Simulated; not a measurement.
# ClBiAu4, a composed functional: a self-consistent calculation at fixed positions

Program: an electronic-structure code (development build), plane waves with its own PAW datasets. The cell is a crystal's, with a point defect. It was generated, and needn't be a real material.

## Input

Lengths are in Å, energies in eV and positions fractional. Keys for the starting density, mixing and convergence are left out.

```yaml
crystal:
  lattice:
    - [0.090897, 3.858757, 3.907647]
    - [3.890957, -0.093896, 4.09244]
    - [3.774416, 3.927009, 0.022645]
  atoms:
    - { symbol: Cl, position: [0.010403, 0.016066, 0.990571] }
    - { symbol: Bi, position: [0.237603, 0.262602, 0.252127] }
    - { symbol: Au, position: [0.61979, 0.630569, 0.627921] }
    - { symbol: Au, position: [0.130111, 0.629979, 0.608624] }
    - { symbol: Au, position: [0.619534, 0.628969, 0.133783] }
    - { symbol: Au, position: [0.609028, 0.135457, 0.630142] }
kpoints:
  mp_grid: { grid: [4, 4, 4], shift: [0.5, 0.0, 0.0] }
magnetization:
  spin_polarized: false
scf:
  occupations: { method: fermi_dirac, width: 0.0128 }
  lower_state_search: "off"
hamiltonian:
  pseudopotentials: { kind: paw }
  xc: { exchange: b88, correlation: pbe }
basis:
  ecutwfc: 420
```

## Result

- Free energy: -66285.6899 eV per cell, -11047.6150 eV per atom (its zero depends on the PAW datasets)
- Energy extrapolated to zero smearing: -66285.6884 eV per cell
- Valence electrons: 98
- k-points at the start of the run: 32
- Spin: not polarised

Electrons near each atom are the smooth valence density's integral over a sphere (radii in Å: Cl 1.28, Bi 1.40, Au 1.40). The spheres may overlap, only waves up to 11 Å⁻¹ are summed, and the values aren't ionic charges.

| Atom | Electrons |
|---|---|
| Cl 1 | 6.13 |
| Bi 2 | 12.61 |
| Au 3 | 17.90 |
| Au 4 | 17.97 |
| Au 5 | 17.94 |
| Au 6 | 17.86 |

Long-wave Fourier components of the smooth valence density, as its integral over the cell times exp(-iG·r), in electrons:

| h k l | d, Å | Re | Im |
|---|---|---|---|
| 0 1 0 | 4.656 | -17.0 | 10.5 |
| 1 1 1 | 4.515 | -15.9 | -11.3 |
| 0 0 1 | 4.472 | -17.4 | 9.67 |
| 1 0 0 | 4.375 | -17.2 | 8.05 |
| 1 1 0 | 3.982 | -4.79 | -0.80 |
| 1 0 1 | 3.937 | -4.71 | -0.66 |
| 0 1 1 | 3.783 | -2.26 | 0.63 |
| 0 1 -1 | 2.858 | 10.5 | -2.65 |
| 1 2 1 | 2.818 | 10.3 | -0.69 |
| 2 1 1 | 2.744 | 10.0 | 0.70 |
| 1 -1 0 | 2.735 | 10.1 | 0.79 |
| 1 1 2 | 2.721 | 9.94 | 2.35 |
| 1 0 -1 | 2.673 | 9.75 | 2.65 |
| 1 2 0 | 2.453 | 16.2 | 18.9 |

This state isn't known to be the ground state.
